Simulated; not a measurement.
# Zn2I4, r2SCAN: a self-consistent calculation at fixed positions

Program: an electronic-structure code (development build), plane waves with its own PAW datasets. The cell is a slab in vacuum. It was generated, and needn't be a real material.

## Input

Lengths are in Å, energies in eV and positions fractional. Keys for the starting density, mixing and convergence are left out.

```yaml
crystal:
  lattice:
    - [4.442498, 0.0, 0.0]
    - [-2.299249, -3.707296, 0.0]
    - [0.0, 0.0, 27.88014225]
  atoms:
    - { symbol: Zn, position: [0.809147, 0.086473, 0.36964857] }
    - { symbol: Zn, position: [0.508953, 0.325995, 0.63029949] }
    - { symbol: I, position: [0.157636, 0.807921, 0.30487649] }
    - { symbol: I, position: [0.835167, 0.016792, 0.56292943] }
    - { symbol: I, position: [0.489143, 0.393267, 0.43633559] }
    - { symbol: I, position: [0.154108, 0.608519, 0.69512351] }
kpoints:
  mp_grid: { grid: [5, 5, 1], shift: [0.0, 0.5, 0.0] }
magnetization:
  spin_polarized: false
scf:
  occupations: { method: fermi_dirac }
  lower_state_search: "off"
hamiltonian:
  pseudopotentials: { kind: paw }
  xc: r2scan
efield:
  axis: 3
  dipole_correction: true
basis:
  ecutwfc: 500
```

## Result

- Free energy: -36765.5985 eV per cell, -6127.5997 eV per atom (its zero depends on the PAW datasets)
- Energy extrapolated to zero smearing: -36765.5984 eV per cell
- Valence electrons: 92
- k-points at the start of the run: 13
- Spin: not polarised

Electrons near each atom are the smooth valence density's integral over a sphere (radii in Å: Zn 1.40, I 1.40). The spheres may overlap, only waves up to 11 Å⁻¹ are summed, and the values aren't ionic charges.

| Atom | Electrons |
|---|---|
| Zn 1 | 10.64 |
| Zn 2 | 10.63 |
| I 3 | 15.03 |
| I 4 | 15.02 |
| I 5 | 15.02 |
| I 6 | 15.03 |

Long-wave Fourier components of the smooth valence density, as the integral over the cell of the density times exp(-iG·r), in electrons:

| h k l | d, Å | Re | Im |
|---|---|---|---|
| 0 0 1 | 27.880 | -58.8 | -0.07 |
| 0 0 2 | 13.940 | -3.91 | 0.11 |
| 0 0 3 | 9.293 | 33.2 | -0.07 |
| 0 0 4 | 6.970 | -16.5 | -0.02 |
| 0 0 5 | 5.576 | -4.55 | 0.15 |
| 0 0 6 | 4.647 | -2.72 | -0.27 |
| 0 0 7 | 3.983 | 23.5 | 0.36 |
| 1 -1 0 | 3.846 | -1.49 | -1.58 |
| 1 -1 1 | 3.810 | -15.4 | -4.36 |
| 1 -1 -1 | 3.810 | -2.54 | 0.12 |
| 1 0 0 | 3.775 | 1.64 | -1.26 |
| 1 0 1 | 3.741 | 6.33 | -10.2 |
| 1 0 -1 | 3.741 | 3.36 | -6.26 |
| 1 -1 2 | 3.708 | 27.6 | 8.68 |

This state isn't known to be the ground state.
